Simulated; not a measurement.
# AsNd, a composed functional: a self-consistent calculation at fixed positions

Program: an electronic-structure code (development build), plane waves with its own PAW datasets. The cell is a crystal's, with a point defect. It was generated, and needn't be a real material.

## Input

Lengths are in Å, energies in eV and positions fractional. Keys for the starting density, mixing and convergence are left out.

```yaml
crystal:
  lattice:
    - [-0.030041, 2.971033, 2.985913]
    - [3.05518, 0.009618, 2.946254]
    - [3.023565, 2.899759, 0.041233]
  atoms:
    - { symbol: As, position: [0.058207, 0.976369, 0.976796], spin: 0.0 }
    - { symbol: Nd, position: [0.524596, 0.511924, 0.475056], spin: 3.0 }
kpoints:
  mp_grid: { grid: [3, 3, 3], shift: [0, 0, 0] }
magnetization:
  spin_polarized: true
scf:
  occupations: { method: fermi_dirac }
hamiltonian:
  pseudopotentials: { kind: paw }
  xc: { preset: r2scan0, exx: 0.054 }
basis:
  ecutwfc: 500
```

## Result

The hybrid ran on the mesh above. Its free energy and density were then corrected to a 5×5×5 mesh, by adding the change that an r2SCAN run showed between the two meshes.

- Free energy: -12212.7600 eV per cell, -6106.3800 eV per atom (its zero depends on the PAW datasets)
- Valence electrons: 29
- k-points at the start of the run: 14
- Spin: collinear
- Total spin moment of the cell: about 3.0 μB

Electrons near each atom are the smooth valence density's integral over a sphere (radii in Å: As 1.40, Nd 1.40). The spheres may overlap, only waves up to 11 Å⁻¹ are summed, and the values aren't ionic charges. The spin moments are the program's own, from other spheres that don't overlap.

| Atom | Electrons | Spin moment, μB |
|---|---|---|
| As 1 | 14.32 | -0.07 |
| Nd 2 | 11.46 | 3.03 |

Long-wave Fourier components of the smooth valence density, as its integral over the cell times exp(-iG·r), in electrons:

| h k l | d, Å | Re | Im |
|---|---|---|---|
| 1 0 0 | 3.490 | 2.81 | -2.83 |
| 1 1 1 | 3.445 | 3.46 | -0.24 |
| 0 1 0 | 3.427 | 3.38 | 2.22 |
| 0 0 1 | 3.379 | 3.46 | 0.42 |
| 0 1 1 | 3.054 | 16.5 | 3.55 |
| 1 1 0 | 2.945 | 16.0 | -3.60 |
| 1 0 1 | 2.929 | 16.0 | -2.19 |
| 1 -1 0 | 2.136 | 10.3 | -4.02 |
| 1 2 1 | 2.121 | 11.1 | 0.04 |
| 1 0 -1 | 2.119 | 10.0 | -4.79 |
| 2 1 1 | 2.106 | 10.2 | -3.96 |
| 1 1 2 | 2.093 | 10.9 | 0.84 |
| 0 1 -1 | 2.049 | 10.5 | -0.76 |
| 1 -1 -1 | 1.843 | 2.63 | -3.38 |

This state isn't known to be the ground state. A hybrid can settle in a wrong state on a partly filled d or f shell, so these values are doubtful.
